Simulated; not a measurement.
# PrO3Ba, r2SCAN +U with spin-orbit coupling: a self-consistent calculation at fixed positions

Program: an electronic-structure code (development build), plane waves with its own PAW datasets. The cell is a known structure type with other elements put in, at an estimated volume. It was generated, and needn't be a real material.

## Input

Lengths are in Å, energies in eV and positions fractional. Keys for the starting density, mixing and convergence are left out.

```yaml
crystal:
  lattice:
    - [4.42408103, 0.0, 0.0]
    - [0.0, 4.42408103, 0.0]
    - [0.0, 0.0, 4.42408103]
  atoms:
    - { symbol: Pr, position: [0.0, 0.0, 0.0] }
    - { symbol: O, position: [0.5, 0.0, 0.0] }
    - { symbol: O, position: [0.0, 0.5, 0.0] }
    - { symbol: O, position: [0.0, 0.0, 0.5] }
    - { symbol: Ba, position: [0.5, 0.5, 0.5] }
kpoints:
  mp_grid: { grid: [4, 4, 4], shift: [0.0, 0.0, 0.0] }
magnetization:
  noncollinear: true
  spin_orbit: true
scf:
  occupations: { method: fermi_dirac }
hamiltonian:
  pseudopotentials: { kind: paw_fr }
  xc: r2scan
  hubbard:
    projectors: all-electron-ortho-atomic
    sites: [{ species: Pr, l: f, u_eff: 2.78 }]
basis:
  ecutwfc: 500
```

## Result

- Free energy: -14596.1929 eV per cell, -2919.2386 eV per atom (its zero depends on the PAW datasets)
- Energy extrapolated to zero smearing: -14596.1237 eV per cell
- Valence electrons: 41
- k-points at the start of the run: 10
- Spin: spinor wavefunctions, with every site's spin moment under 0.01 μB

Electrons near each atom are the smooth valence density's integral over a sphere (radii in Å: Pr 1.40, O 0.95, Ba 1.40). The spheres may overlap, only waves up to 11 Å⁻¹ are summed, and the values aren't ionic charges.

| Atom | Electrons |
|---|---|
| Pr 1 | 10.68 |
| O 2 | 5.69 |
| O 3 | 5.69 |
| O 4 | 5.69 |
| Ba 5 | 7.28 |

Eigenvalues of the Hubbard occupation matrices (spin and orbital together):

- Pr 1 4f: 0.03 0.03 0.03 0.03 0.03 0.03 0.10 0.10 0.13 0.13 0.13 0.13 0.50 0.50

Long-wave Fourier components of the smooth valence density, as the integral over the cell of the density times exp(-iG·r), in electrons:

| h k l | d, Å | Re | Im |
|---|---|---|---|
| 0 0 1 | 4.424 | 8.07 | 0.00 |
| 0 1 0 | 4.424 | 8.07 | 0.00 |
| 1 0 0 | 4.424 | 8.07 | 0.00 |
| 0 1 1 | 3.128 | 4.80 | 0.00 |
| 0 1 -1 | 3.128 | 4.80 | 0.00 |
| 1 0 1 | 3.128 | 4.80 | 0.00 |
| 1 0 -1 | 3.128 | 4.80 | 0.00 |
| 1 1 0 | 3.128 | 4.80 | 0.00 |
| 1 -1 0 | 3.128 | 4.80 | 0.00 |
| 1 1 1 | 2.554 | -10.3 | 0.00 |
| 1 1 -1 | 2.554 | -10.3 | 0.00 |
| 1 -1 1 | 2.554 | -10.3 | 0.00 |
| 1 -1 -1 | 2.554 | -10.3 | 0.00 |
| 0 0 2 | 2.212 | 15.0 | 0.00 |

A later search on this cell and these settings reached a lower state, so the state above isn't the ground state. An open f shell has many self-consistent states, and a run often ends in a higher one.
